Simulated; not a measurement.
# S4Si2, a composed functional: a self-consistent calculation at fixed positions

Program: an electronic-structure code (development build), plane waves with its own PAW datasets. The cell is a known structure type with other elements put in, then strained and with its atoms displaced. It was generated, and needn't be a real material.

## Input

Lengths are in Å, energies in eV and positions fractional. Keys for the starting density, mixing and convergence are left out.

```yaml
crystal:
  lattice:
    - [0.104711, 5.429486, -0.139124]
    - [5.658465, 0.109619, -0.088412]
    - [2.953138, 2.887421, -4.62808]
  atoms:
    - { symbol: S, position: [0.202567, 0.120389, 0.983047] }
    - { symbol: S, position: [0.788469, 0.874055, 0.001681] }
    - { symbol: S, position: [0.307582, 0.614425, 0.994423] }
    - { symbol: S, position: [0.691669, 0.362536, 0.004373] }
    - { symbol: Si, position: [0.229373, 0.246935, 0.506176] }
    - { symbol: Si, position: [0.745497, 0.770901, 0.496897] }
kpoints:
  mp_grid: { grid: [4, 4, 4], shift: [0.0, 0.0, 0.5] }
magnetization:
  spin_polarized: false
scf:
  occupations: { method: fermi_dirac, width: 0.0251 }
  lower_state_search: "off"
hamiltonian:
  pseudopotentials: { kind: paw }
  xc: { exchange: { slater: 0.15, rpw86: 0.85 }, correlation: lyp }
basis:
  ecutwfc: 420
```

## Result

- Free energy: -4907.9456 eV per cell, -817.9909 eV per atom (its zero depends on the PAW datasets)
- Energy extrapolated to zero smearing: -4907.9394 eV per cell
- Valence electrons: 32
- k-points at the start of the run: 32
- Spin: not polarised

Electrons near each atom are the smooth valence density's integral over a sphere (radii in Å: S 1.32, Si 1.40). The spheres may overlap, only waves up to 11 Å⁻¹ are summed, and the values aren't ionic charges.

| Atom | Electrons |
|---|---|
| S 1 | 5.11 |
| S 2 | 5.10 |
| S 3 | 5.13 |
| S 4 | 5.09 |
| Si 5 | 2.84 |
| Si 6 | 2.81 |

Long-wave Fourier components of the smooth valence density, as its integral over the cell times exp(-iG·r), in electrons:

| h k l | d, Å | Re | Im |
|---|---|---|---|
| 0 1 1 | 4.856 | 0.10 | -0.03 |
| 1 0 1 | 4.754 | -0.14 | 0.19 |
| 0 1 0 | 4.726 | 0.45 | -0.35 |
| 1 0 0 | 4.545 | -0.52 | 0.07 |
| 0 0 1 | 4.508 | 12.3 | 0.47 |
| 1 1 1 | 3.988 | 6.95 | 0.26 |
| 1 -1 0 | 3.842 | 6.55 | 0.72 |
| 1 1 2 | 3.078 | 0.54 | 0.10 |
| 1 -1 1 | 2.947 | 0.30 | 0.17 |
| 1 1 0 | 2.904 | 0.21 | 0.20 |
| 1 -1 -1 | 2.902 | 0.38 | -0.28 |
| 0 2 1 | 2.827 | 2.26 | -0.17 |
| 2 0 1 | 2.711 | -5.27 | -0.17 |
| 0 1 2 | 2.687 | 0.19 | 0.12 |

This state isn't known to be the ground state.
